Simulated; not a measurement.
# HgLa, PBEsol: a self-consistent calculation at fixed positions

Program: an electronic-structure code (development build), plane waves with its own PAW datasets. The cell is a known structure type with other elements put in, then strained and with its atoms displaced. It was generated, and needn't be a real material.

## Input

Lengths are in Å, energies in eV and positions fractional. Keys for the starting density, mixing and convergence are left out.

```yaml
crystal:
  lattice:
    - [3.843979, -0.06854, 0.074964]
    - [-0.06854, 3.859568, 0.003339]
    - [0.074964, 0.003339, 3.860116]
  atoms:
    - { symbol: Hg, position: [0.545457, 0.485152, 0.48539] }
    - { symbol: La, position: [0.983171, 0.951, 0.993293] }
kpoints:
  mp_grid: { grid: [5, 5, 5], shift: [0.5, 0.5, 0.0] }
magnetization:
  spin_polarized: false
scf:
  occupations: { method: fermi_dirac }
  lower_state_search: "off"
hamiltonian:
  pseudopotentials: { kind: paw }
  xc: pbesol
basis:
  ecutwfc: 420
```

## Result

- Free energy: -19830.3134 eV per cell, -9915.1567 eV per atom (its zero depends on the PAW datasets)
- Energy extrapolated to zero smearing: -19830.2682 eV per cell
- Valence electrons: 31
- k-points at the start of the run: 63
- Spin: not polarised

Electrons near each atom are the smooth valence density's integral over a sphere (radii in Å: Hg 1.40, La 1.40). The spheres may overlap, only waves up to 11 Å⁻¹ are summed, and the values aren't ionic charges.

| Atom | Electrons |
|---|---|
| Hg 1 | 18.67 |
| La 2 | 8.21 |

Long-wave Fourier components of the smooth valence density, as its integral over the cell times exp(-iG·r), in electrons:

| h k l | d, Å | Re | Im |
|---|---|---|---|
| 0 0 1 | 3.858 | -9.15 | -1.13 |
| 0 1 0 | 3.858 | -9.42 | 0.35 |
| 1 0 0 | 3.840 | -8.64 | 4.81 |
| 1 0 1 | 2.776 | 14.8 | -1.74 |
| 1 -1 0 | 2.771 | 14.1 | -4.98 |
| 0 1 1 | 2.732 | 14.4 | 3.24 |
| 0 1 -1 | 2.724 | 14.6 | 0.88 |
| 1 1 0 | 2.674 | 13.9 | -0.88 |
| 1 0 -1 | 2.670 | 13.6 | -3.93 |
| 1 -1 1 | 2.279 | -6.68 | 2.27 |
| 1 1 1 | 2.228 | -7.05 | 1.84 |
| 1 -1 -1 | 2.223 | -5.96 | 3.57 |
| 1 1 -1 | 2.169 | -6.49 | 3.14 |
| 0 0 2 | 1.929 | 8.37 | 1.43 |

This state isn't known to be the ground state.
